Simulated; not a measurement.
# Dy4Ge4Al2, PBE: a self-consistent calculation at fixed positions

Program: an electronic-structure code (development build), plane waves with its own PAW datasets. The cell matches entry 2208444 of the Crystallography Open Database, at 0.977 times its volume per atom.

## Input

Lengths are in Å, energies in eV and positions fractional. Keys for the starting density, mixing and convergence are left out.

```yaml
crystal:
  lattice:
    - [6.96566679, 0.0, 0.0]
    - [0.0, 6.96566679, 0.0]
    - [0.0, 0.0, 4.25839524]
  atoms:
    - { symbol: Dy, position: [0.17662, 0.67662, 0.5], spin: 5.0 }
    - { symbol: Dy, position: [0.32338, 0.17662, 0.5], spin: 5.0 }
    - { symbol: Dy, position: [0.82338, 0.32338, 0.5], spin: 5.0 }
    - { symbol: Dy, position: [0.67662, 0.82338, 0.5], spin: 5.0 }
    - { symbol: Ge, position: [0.6275, 0.1275, 0.0] }
    - { symbol: Ge, position: [0.8725, 0.6275, 0.0] }
    - { symbol: Ge, position: [0.3725, 0.8725, 0.0] }
    - { symbol: Ge, position: [0.1275, 0.3725, 0.0] }
    - { symbol: Al, position: [0.0, 0.0, 0.0] }
    - { symbol: Al, position: [0.5, 0.5, 0.0] }
kpoints:
  mp_grid: { grid: [3, 3, 4], shift: [0.0, 0.0, 0.0] }
magnetization:
  spin_polarized: true
scf:
  occupations: { method: fermi_dirac }
hamiltonian:
  pseudopotentials: { kind: paw }
  xc: pbe
basis:
  ecutwfc: 420
```

## Result

- Free energy: -60683.5572 eV per cell, -6068.3557 eV per atom (its zero depends on the PAW datasets)
- Energy extrapolated to zero smearing: -60683.2378 eV per cell
- Valence electrons: 142
- k-points at the start of the run: 9
- Spin: collinear
- Total spin moment of the cell: about 18.7 μB

Electrons near each atom are the smooth valence density's integral over a sphere (radii in Å: Dy 1.40, Ge 1.40, Al 1.40). The spheres may overlap, only waves up to 11 Å⁻¹ are summed, and the values aren't ionic charges. The spin moments are the program's own, from other spheres that don't overlap.

| Atom | Electrons | Spin moment, μB |
|---|---|---|
| Dy 1 | 17.90 | 4.67 |
| Dy 2 | 17.90 | 4.67 |
| Dy 3 | 17.90 | 4.67 |
| Dy 4 | 17.90 | 4.67 |
| Ge 5 | 13.18 | -0.02 |
| Ge 6 | 13.18 | -0.02 |
| Ge 7 | 13.18 | -0.02 |
| Ge 8 | 13.18 | -0.02 |
| Al 9 | 1.94 | -0.02 |
| Al 10 | 1.94 | -0.02 |

Long-wave Fourier components of the smooth valence density, as the integral over the cell of the density times exp(-iG·r), in electrons:

| h k l | d, Å | Re | Im |
|---|---|---|---|
| 1 1 0 | 4.926 | -32.9 | 0.00 |
| 1 -1 0 | 4.926 | -32.9 | 0.00 |
| 0 0 1 | 4.258 | -13.5 | 0.00 |
| 0 2 0 | 3.483 | -33.2 | 0.00 |
| 2 0 0 | 3.483 | -33.2 | 0.00 |
| 1 1 1 | 3.221 | -7.79 | 0.00 |
| 1 1 -1 | 3.221 | -7.79 | 0.00 |
| 1 -1 1 | 3.221 | -7.79 | 0.00 |
| 1 -1 -1 | 3.221 | -7.79 | 0.00 |
| 1 2 0 | 3.115 | -8.22 | 0.00 |
| 1 -2 0 | 3.115 | 8.22 | 0.00 |
| 2 1 0 | 3.115 | 8.22 | 0.00 |
| 2 -1 0 | 3.115 | -8.22 | 0.00 |
| 0 2 1 | 2.696 | 27.3 | 0.00 |

This state isn't known to be the ground state. An open f shell has many self-consistent states, and a run often ends in a higher one.
